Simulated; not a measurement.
# Br8Pa2, PBE: a self-consistent calculation at fixed positions

Program: an electronic-structure code (development build), plane waves with its own PAW datasets. The cell is a known structure type with other elements put in, at an estimated volume. It was generated, and needn't be a real material.

## Input

Lengths are in Å, energies in eV and positions fractional. Keys for the starting density, mixing and convergence are left out.

```yaml
crystal:
  lattice:
    - [-4.368075, 4.368075, 3.900868]
    - [4.368075, -4.368075, 3.900868]
    - [4.368075, 4.368075, -3.900868]
  atoms:
    - { symbol: Br, position: [0.352, 0.795, 0.557] }
    - { symbol: Br, position: [0.795, 0.738, 0.443] }
    - { symbol: Br, position: [0.738, 0.795, 0.943] }
    - { symbol: Br, position: [0.795, 0.352, 0.057] }
    - { symbol: Br, position: [0.648, 0.205, 0.443] }
    - { symbol: Br, position: [0.205, 0.648, 0.943] }
    - { symbol: Br, position: [0.262, 0.205, 0.057] }
    - { symbol: Br, position: [0.205, 0.262, 0.557] }
    - { symbol: Pa, position: [0.125, 0.875, 0.25] }
    - { symbol: Pa, position: [0.875, 0.125, 0.75] }
kpoints:
  mp_grid: { grid: [3, 3, 3], shift: [0.5, 0.5, 0.5] }
magnetization:
  spin_polarized: false
scf:
  occupations: { method: gaussian, width: 0.0212 }
  lower_state_search: "off"
hamiltonian:
  pseudopotentials: { kind: paw }
  xc: pbe
basis:
  ecutwfc: 420
```

## Result

- Free energy: -49574.6945 eV per cell, -4957.4694 eV per atom (its zero depends on the PAW datasets)
- Energy extrapolated to zero smearing: -49574.6886 eV per cell
- Valence electrons: 82
- k-points at the start of the run: 6
- Spin: not polarised

Electrons near each atom are the smooth valence density's integral over a sphere (radii in Å: Br 1.40, Pa 1.40). The spheres may overlap, only waves up to 11 Å⁻¹ are summed, and the values aren't ionic charges.

| Atom | Electrons |
|---|---|
| Br 1 | 6.15 |
| Br 2 | 6.15 |
| Br 3 | 6.15 |
| Br 4 | 6.15 |
| Br 5 | 6.15 |
| Br 6 | 6.15 |
| Br 7 | 6.15 |
| Br 8 | 6.15 |
| Pa 9 | 9.69 |
| Pa 10 | 9.69 |

Long-wave Fourier components of the smooth valence density, as its integral over the cell times exp(-iG·r), in electrons:

| h k l | d, Å | Re | Im |
|---|---|---|---|
| 0 1 0 | 5.819 | 12.1 | 0.00 |
| 0 1 -1 | 5.819 | -12.1 | 0.00 |
| 1 0 0 | 5.819 | 12.1 | 0.00 |
| 1 0 -1 | 5.819 | 12.1 | 0.00 |
| 1 -1 1 | 4.368 | -19.5 | 0.00 |
| 1 -1 -1 | 4.368 | 19.5 | 0.00 |
| 1 -2 0 | 3.493 | -0.43 | 0.00 |
| 0 1 1 | 3.493 | 0.43 | 0.00 |
| 0 1 -2 | 3.493 | -0.43 | 0.00 |
| 1 0 1 | 3.493 | -0.43 | 0.00 |
| 1 0 -2 | 3.493 | -0.43 | 0.00 |
| 1 -2 1 | 3.493 | -0.43 | 0.00 |
| 2 -1 0 | 3.493 | -0.43 | 0.00 |
| 2 -1 -1 | 3.493 | 0.43 | 0.00 |

This state isn't known to be the ground state.
